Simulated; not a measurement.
# Nb2In2O8, a composed functional: a self-consistent calculation at fixed positions

Program: an electronic-structure code (development build), plane waves with its own PAW datasets. The cell is a known structure type with other elements put in, at an estimated volume. It was generated, and needn't be a real material.

## Input

Lengths are in Å, energies in eV and positions fractional. Keys for the starting density, mixing and convergence are left out.

```yaml
crystal:
  lattice:
    - [-3.43027451, 3.43027451, 3.0228324]
    - [3.43027451, -3.43027451, 3.0228324]
    - [3.43027451, 3.43027451, -3.0228324]
  atoms:
    - { symbol: Nb, position: [0.875, 0.125, 0.75] }
    - { symbol: Nb, position: [0.125, 0.875, 0.25] }
    - { symbol: In, position: [0.625, 0.375, 0.25] }
    - { symbol: In, position: [0.375, 0.625, 0.75] }
    - { symbol: O, position: [0.2706, 0.1994, 0.0712] }
    - { symbol: O, position: [0.1994, 0.6282, 0.9288] }
    - { symbol: O, position: [0.6282, 0.1994, 0.4288] }
    - { symbol: O, position: [0.1994, 0.2706, 0.5712] }
    - { symbol: O, position: [0.7294, 0.8006, 0.9288] }
    - { symbol: O, position: [0.8006, 0.7294, 0.4288] }
    - { symbol: O, position: [0.3718, 0.8006, 0.5712] }
    - { symbol: O, position: [0.8006, 0.3718, 0.0712] }
kpoints:
  mp_grid: { grid: [4, 4, 4], shift: [0.5, 0.5, 0.5] }
magnetization:
  spin_polarized: false
scf:
  occupations: { method: methfessel_paxton, width: 0.0205 }
  lower_state_search: "off"
hamiltonian:
  pseudopotentials: { kind: paw }
  xc:
    exchange: { pbe: { weight: 1.0, kappa: 0.761, mu: 0.1817 } }
    correlation: { pbe: { weight: 1.0, beta: 0.0586 } }
basis:
  ecutwfc: 420
```

## Result

- Free energy: -24691.3123 eV per cell, -2057.6094 eV per atom (its zero depends on the PAW datasets)
- Energy extrapolated to zero smearing: -24691.3123 eV per cell
- Valence electrons: 100
- k-points at the start of the run: 11
- Spin: not polarised

Electrons near each atom are the smooth valence density's integral over a sphere (radii in Å: Nb 1.40, In 1.40, O 0.95). The spheres may overlap, only waves up to 11 Å⁻¹ are summed, and the values aren't ionic charges.

| Atom | Electrons |
|---|---|
| Nb 1 | 10.91 |
| Nb 2 | 10.91 |
| In 3 | 16.00 |
| In 4 | 16.00 |
| O 5 | 5.95 |
| O 6 | 5.95 |
| O 7 | 5.95 |
| O 8 | 5.95 |
| O 9 | 5.95 |
| O 10 | 5.95 |
| O 11 | 5.95 |
| O 12 | 5.95 |

Long-wave Fourier components of the smooth valence density, as its integral over the cell times exp(-iG·r), in electrons:

| h k l | d, Å | Re | Im |
|---|---|---|---|
| 0 1 0 | 4.536 | -2.95 | 0.00 |
| 0 1 -1 | 4.536 | 2.95 | 0.00 |
| 1 0 0 | 4.536 | -2.95 | 0.00 |
| 1 0 -1 | 4.536 | -2.95 | 0.00 |
| 1 -1 1 | 3.430 | -38.7 | 0.00 |
| 1 -1 -1 | 3.430 | 38.7 | 0.00 |
| 0 1 1 | 2.736 | -11.8 | 0.00 |
| 0 1 -2 | 2.736 | 11.8 | 0.00 |
| 1 0 1 | 2.736 | 11.8 | 0.00 |
| 1 0 -2 | 2.736 | 11.8 | 0.00 |
| 1 -2 0 | 2.736 | 11.8 | 0.00 |
| 1 -2 1 | 2.736 | 11.8 | 0.00 |
| 2 -1 0 | 2.736 | 11.8 | 0.00 |
| 2 -1 -1 | 2.736 | -11.8 | 0.00 |

This state isn't known to be the ground state.
